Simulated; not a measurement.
# PtMn3NSb2Na2Ti2O, a composed functional: a self-consistent calculation at fixed positions

Program: an electronic-structure code (development build), plane waves with its own PAW datasets. The cell is a stack of two films. It was generated, and needn't be a real material.

## Input

Lengths are in Å, energies in eV and positions fractional. Keys for the starting density, mixing and convergence are left out.

```yaml
crystal:
  lattice:
    - [4.088867, -0.028215, -0.071131]
    - [-0.028215, 4.008995, -0.030203]
    - [-0.226896, -0.096343, 13.1078]
  atoms:
    - { symbol: Pt, position: [0.625119, 0.456008, 0.220026] }
    - { symbol: Mn, position: [0.089142, 0.929237, 0.220863], spin: 4.5 }
    - { symbol: Mn, position: [0.607588, 0.975906, 0.075391], spin: 4.5 }
    - { symbol: Mn, position: [0.073967, 0.469607, 0.071853], spin: 4.5 }
    - { symbol: "N", position: [0.109328, 0.975725, 0.072527] }
    - { symbol: Sb, position: [0.377451, 0.194401, 0.467094] }
    - { symbol: Sb, position: [0.369035, 0.179489, 0.792908] }
    - { symbol: Na, position: [0.857352, 0.669789, 0.871986] }
    - { symbol: Na, position: [0.843733, 0.648557, 0.389403] }
    - { symbol: Ti, position: [0.868064, 0.185052, 0.637065], spin: 1.0 }
    - { symbol: Ti, position: [0.349393, 0.668395, 0.632998], spin: 1.0 }
    - { symbol: O, position: [0.847264, 0.662273, 0.632307] }
kpoints:
  mp_grid: { grid: [5, 5, 2], shift: [0.0, 0.0, 0.0] }
magnetization:
  spin_polarized: true
scf:
  occupations: { method: fermi_dirac }
hamiltonian:
  pseudopotentials: { kind: paw }
  xc: { exchange: { slater: 0.58, rpw86: 0.42 }, correlation: pbesol }
basis:
  ecutwfc: 420
```

## Result

- Free energy: -45569.4141 eV per cell, -3797.4512 eV per atom (its zero depends on the PAW datasets)
- Energy extrapolated to zero smearing: -45569.2877 eV per cell
- Valence electrons: 146
- k-points at the start of the run: 26
- Spin: collinear
- Total spin moment of the cell: about 4.0 μB

Electrons near each atom are the smooth valence density's integral over a sphere (radii in Å: Pt 1.40, Mn 1.40, N 1.02, Sb 1.40, Na 1.40, Ti 1.40, O 0.95). The spheres may overlap, only waves up to 11 Å⁻¹ are summed, and the values aren't ionic charges. The spin moments are the program's own, from other spheres that don't overlap.

| Atom | Electrons | Spin moment, μB |
|---|---|---|
| Pt 1 | 16.91 | 0.15 |
| Mn 2 | 14.36 | 3.12 |
| Mn 3 | 14.46 | 3.04 |
| Mn 4 | 14.54 | -2.94 |
| N 5 | 4.93 | -0.02 |
| Sb 6 | 13.16 | -0.01 |
| Sb 7 | 13.24 | 0.00 |
| Na 8 | 8.36 | -0.01 |
| Na 9 | 8.58 | 0.01 |
| Ti 10 | 11.25 | -0.01 |
| Ti 11 | 11.14 | -0.01 |
| O 12 | 5.74 | 0.00 |

Long-wave Fourier components of the smooth valence density, as its integral over the cell times exp(-iG·r), in electrons:

| h k l | d, Å | Re | Im |
|---|---|---|---|
| 0 0 1 | 13.101 | 6.23 | -13.3 |
| 0 0 2 | 6.550 | -9.76 | -34.5 |
| 0 0 3 | 4.367 | -8.78 | -8.54 |
| 1 0 0 | 4.087 | 2.10 | 2.48 |
| 0 1 0 | 4.008 | -1.13 | -2.32 |
| 1 0 -1 | 3.941 | 1.13 | 6.94 |
| 1 0 1 | 3.863 | 13.6 | -1.94 |
| 0 1 -1 | 3.849 | -1.38 | 3.31 |
| 0 1 1 | 3.817 | 9.22 | 6.24 |
| 1 0 -2 | 3.523 | 1.78 | 1.97 |
| 0 1 -2 | 3.442 | 1.43 | 1.84 |
| 1 0 2 | 3.414 | 0.64 | -7.54 |
| 0 1 2 | 3.396 | 3.28 | -4.65 |
| 0 0 4 | 3.275 | -12.2 | -3.78 |

This state isn't known to be the ground state.
